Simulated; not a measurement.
# Bi4Cl8, PBE with spin-orbit coupling: a self-consistent calculation at fixed positions

Program: an electronic-structure code (development build), plane waves with its own PAW datasets. The cell is a known structure type with other elements put in, then strained and with its atoms displaced. It was generated, and needn't be a real material.

## Input

Lengths are in Å, energies in eV and positions fractional. Keys for the starting density, mixing and convergence are left out.

```yaml
crystal:
  lattice:
    - [7.819757, 0.005201, -0.008977]
    - [0.006215, 9.258351, -0.007686]
    - [-0.005391, -0.003862, 4.658224]
  atoms:
    - { symbol: Bi, position: [0.236518, 0.108349, 0.228621] }
    - { symbol: Bi, position: [0.768726, 0.892615, 0.734768] }
    - { symbol: Bi, position: [0.75208, 0.378875, 0.199339] }
    - { symbol: Bi, position: [0.243142, 0.624289, 0.74347] }
    - { symbol: Cl, position: [0.346951, 0.423991, 0.253234] }
    - { symbol: Cl, position: [0.631627, 0.57127, 0.742765] }
    - { symbol: Cl, position: [0.846433, 0.057555, 0.257234] }
    - { symbol: Cl, position: [0.1431, 0.937419, 0.762212] }
    - { symbol: Cl, position: [0.013413, 0.33173, 0.745691] }
    - { symbol: Cl, position: [0.962475, 0.665442, 0.263333] }
    - { symbol: Cl, position: [0.520781, 0.185237, 0.7727] }
    - { symbol: Cl, position: [0.476307, 0.828947, 0.234901] }
kpoints:
  mp_grid: { grid: [3, 2, 4], shift: [0.5, 0.5, 0.0] }
magnetization:
  noncollinear: true
  spin_orbit: true
scf:
  occupations: { method: fermi_dirac, width: 0.0139 }
hamiltonian:
  pseudopotentials: { kind: paw_fr }
  xc: pbe
basis:
  ecutwfc: 420
```

## Result

- Free energy: -58396.8863 eV per cell, -4866.4072 eV per atom (its zero depends on the PAW datasets)
- Energy extrapolated to zero smearing: -58396.8829 eV per cell
- Valence electrons: 116
- k-points at the start of the run: 12
- Spin: spinor wavefunctions, with every site's spin moment under 0.01 μB

Electrons near each atom are the smooth valence density's integral over a sphere (radii in Å: Bi 1.40, Cl 1.28). The spheres may overlap, only waves up to 11 Å⁻¹ are summed, and the values aren't ionic charges.

| Atom | Electrons |
|---|---|
| Bi 1 | 12.56 |
| Bi 2 | 12.56 |
| Bi 3 | 12.51 |
| Bi 4 | 12.53 |
| Cl 5 | 6.13 |
| Cl 6 | 6.13 |
| Cl 7 | 6.17 |
| Cl 8 | 6.18 |
| Cl 9 | 6.12 |
| Cl 10 | 6.11 |
| Cl 11 | 6.11 |
| Cl 12 | 6.11 |

Long-wave Fourier components of the smooth valence density, as its integral over the cell times exp(-iG·r), in electrons:

| h k l | d, Å | Re | Im |
|---|---|---|---|
| 0 1 0 | 9.258 | 1.27 | -0.16 |
| 1 0 0 | 7.820 | 2.88 | 0.50 |
| 1 1 0 | 5.978 | 4.57 | 0.56 |
| 1 -1 0 | 5.970 | 2.63 | -0.67 |
| 0 0 1 | 4.658 | 3.90 | 0.56 |
| 0 2 0 | 4.629 | 7.47 | 0.85 |
| 0 1 -1 | 4.164 | 16.8 | -3.65 |
| 0 1 1 | 4.158 | -17.8 | -4.92 |
| 1 0 -1 | 4.006 | -1.37 | 0.10 |
| 1 0 1 | 3.998 | -1.27 | 1.17 |
| 1 2 0 | 3.986 | -23.7 | 0.46 |
| 1 -2 0 | 3.981 | 27.8 | 0.27 |
| 2 0 0 | 3.910 | -25.6 | 1.11 |
| 1 1 -1 | 3.679 | 19.0 | -6.72 |

This state isn't known to be the ground state.
